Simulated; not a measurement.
# O5Li5Bi, PBE: a self-consistent calculation at fixed positions

Program: an electronic-structure code (development build), plane waves with its own PAW datasets. The cell matches entry 1530020 of the Crystallography Open Database, at 0.972 times its volume per atom.

## Input

Lengths are in Å, energies in eV and positions fractional. Keys for the starting density, mixing and convergence are left out.

```yaml
crystal:
  lattice:
    - [0.0, 4.108515, 0.0]
    - [4.934576, -2.054258, 0.0]
    - [1.963272, 0.0, -5.547169]
  atoms:
    - { symbol: O, position: [0.501, 0.002, 0.929] }
    - { symbol: O, position: [0.833, 0.666, 0.307] }
    - { symbol: Li, position: [0.287, 0.574, 0.337] }
    - { symbol: Bi, position: [0.0, 0.0, 0.0] }
    - { symbol: Li, position: [0.717, 0.434, 0.655] }
    - { symbol: O, position: [0.154, 0.308, 0.664] }
    - { symbol: Li, position: [0.989, 0.978, 0.457] }
    - { symbol: Li, position: [0.67, 0.34, 0.148] }
    - { symbol: O, position: [0.849, 0.698, 0.809] }
    - { symbol: O, position: [0.139, 0.278, 0.162] }
    - { symbol: Li, position: [0.293, 0.586, 0.862] }
kpoints:
  mp_grid: { grid: [5, 4, 3], shift: [0.0, 0.5, 0.0] }
magnetization:
  spin_polarized: false
scf:
  occupations: { method: fermi_dirac }
  lower_state_search: "off"
hamiltonian:
  pseudopotentials: { kind: paw }
  xc: pbe
basis:
  ecutwfc: 420
```

## Result

- Free energy: -16261.4944 eV per cell, -1478.3177 eV per atom (its zero depends on the PAW datasets)
- Energy extrapolated to zero smearing: -16261.4944 eV per cell
- Valence electrons: 60
- k-points at the start of the run: 30
- Spin: not polarised

Electrons near each atom are the smooth valence density's integral over a sphere (radii in Å: O 0.95, Li 1.40, Bi 1.40). The spheres may overlap, only waves up to 11 Å⁻¹ are summed, and the values aren't ionic charges.

| Atom | Electrons |
|---|---|
| O 1 | 5.72 |
| O 2 | 5.74 |
| Li 3 | 3.34 |
| Bi 4 | 13.57 |
| Li 5 | 3.73 |
| O 6 | 5.70 |
| Li 7 | 3.49 |
| Li 8 | 3.19 |
| O 9 | 5.69 |
| O 10 | 5.82 |
| Li 11 | 3.55 |

Long-wave Fourier components of the smooth valence density, as the integral over the cell of the density times exp(-iG·r), in electrons:

| h k l | d, Å | Re | Im |
|---|---|---|---|
| 0 0 1 | 5.547 | 15.1 | 1.85 |
| 0 1 0 | 4.652 | 3.64 | -0.97 |
| 0 1 1 | 4.350 | 13.0 | 0.63 |
| 1 0 0 | 3.758 | 15.9 | 0.49 |
| 1 -1 0 | 3.758 | 15.9 | -0.49 |
| 1 0 1 | 3.327 | 2.31 | -2.50 |
| 1 -1 -1 | 3.327 | 2.31 | 2.50 |
| 0 1 -1 | 3.092 | 12.4 | -1.71 |
| 1 -1 1 | 2.933 | 1.50 | -1.74 |
| 1 0 -1 | 2.933 | 1.50 | 1.74 |
| 0 1 2 | 2.834 | 0.56 | 1.68 |
| 0 0 2 | 2.774 | -1.39 | 2.19 |
| 1 -2 -1 | 2.524 | 1.37 | 2.54 |
| 1 1 1 | 2.524 | 1.37 | -2.54 |

This state isn't known to be the ground state.
